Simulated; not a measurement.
# ReF6K2, PBE: a self-consistent calculation at fixed positions

Program: an electronic-structure code (development build), plane waves with its own PAW datasets. The cell is strained, with displaced atoms. It was generated, and needn't be a real material.

## Input

Lengths are in Å, energies in eV and positions fractional. Keys for the starting density, mixing and convergence are left out.

```yaml
crystal:
  lattice:
    - [2.856175, 5.157962, -0.03187]
    - [-2.899835, 5.183169, -0.006098]
    - [-0.020083, -0.017081, 4.548277]
  atoms:
    - { symbol: Re, position: [0.980364, 0.997, 0.011533] }
    - { symbol: F, position: [0.305585, 0.843191, 0.256275] }
    - { symbol: F, position: [0.837127, 0.332261, 0.232743] }
    - { symbol: F, position: [0.830534, 0.841626, 0.245133] }
    - { symbol: F, position: [0.168859, 0.151611, 0.763239] }
    - { symbol: F, position: [0.151768, 0.683055, 0.782508] }
    - { symbol: F, position: [0.664489, 0.168645, 0.760748] }
    - { symbol: K, position: [0.320554, 0.356969, 0.283608] }
    - { symbol: K, position: [0.671966, 0.682087, 0.707789] }
kpoints:
  mp_grid: { grid: [4, 4, 4], shift: [0.5, 0.5, 0.5] }
magnetization:
  spin_polarized: false
scf:
  occupations: { method: fermi_dirac }
  lower_state_search: "off"
hamiltonian:
  pseudopotentials: { kind: paw }
  xc: pbe
basis:
  ecutwfc: 420
```

## Result

- Free energy: -18798.2073 eV per cell, -2088.6897 eV per atom (its zero depends on the PAW datasets)
- Energy extrapolated to zero smearing: -18798.0104 eV per cell
- Valence electrons: 75
- k-points at the start of the run: 32
- Spin: not polarised

Electrons near each atom are the smooth valence density's integral over a sphere (radii in Å: Re 1.40, F 0.96, K 1.40). The spheres may overlap, only waves up to 11 Å⁻¹ are summed, and the values aren't ionic charges.

| Atom | Electrons |
|---|---|
| Re 1 | 14.20 |
| F 2 | 6.72 |
| F 3 | 6.71 |
| F 4 | 6.75 |
| F 5 | 6.68 |
| F 6 | 6.75 |
| F 7 | 6.73 |
| K 8 | 7.82 |
| K 9 | 7.82 |

Long-wave Fourier components of the smooth valence density, as the integral over the cell of the density times exp(-iG·r), in electrons:

| h k l | d, Å | Re | Im |
|---|---|---|---|
| 1 1 0 | 5.170 | 11.9 | 2.48 |
| 0 1 0 | 5.048 | 12.5 | 1.23 |
| 1 0 0 | 5.011 | 13.1 | 0.96 |
| 0 0 1 | 4.548 | 10.7 | -0.98 |
| 1 1 -1 | 3.428 | 11.0 | 3.93 |
| 1 1 1 | 3.402 | 11.0 | 0.31 |
| 1 0 -1 | 3.387 | 11.6 | 2.24 |
| 0 1 1 | 3.386 | 10.1 | 0.41 |
| 0 1 -1 | 3.372 | 9.75 | -1.40 |
| 1 0 1 | 3.349 | 10.9 | -0.77 |
| 1 2 0 | 2.969 | 6.86 | -0.51 |
| 2 1 0 | 2.946 | 6.85 | -0.31 |
| 1 -1 0 | 2.878 | 6.78 | -0.27 |
| 2 2 0 | 2.585 | -12.2 | 2.12 |

This state isn't known to be the ground state.
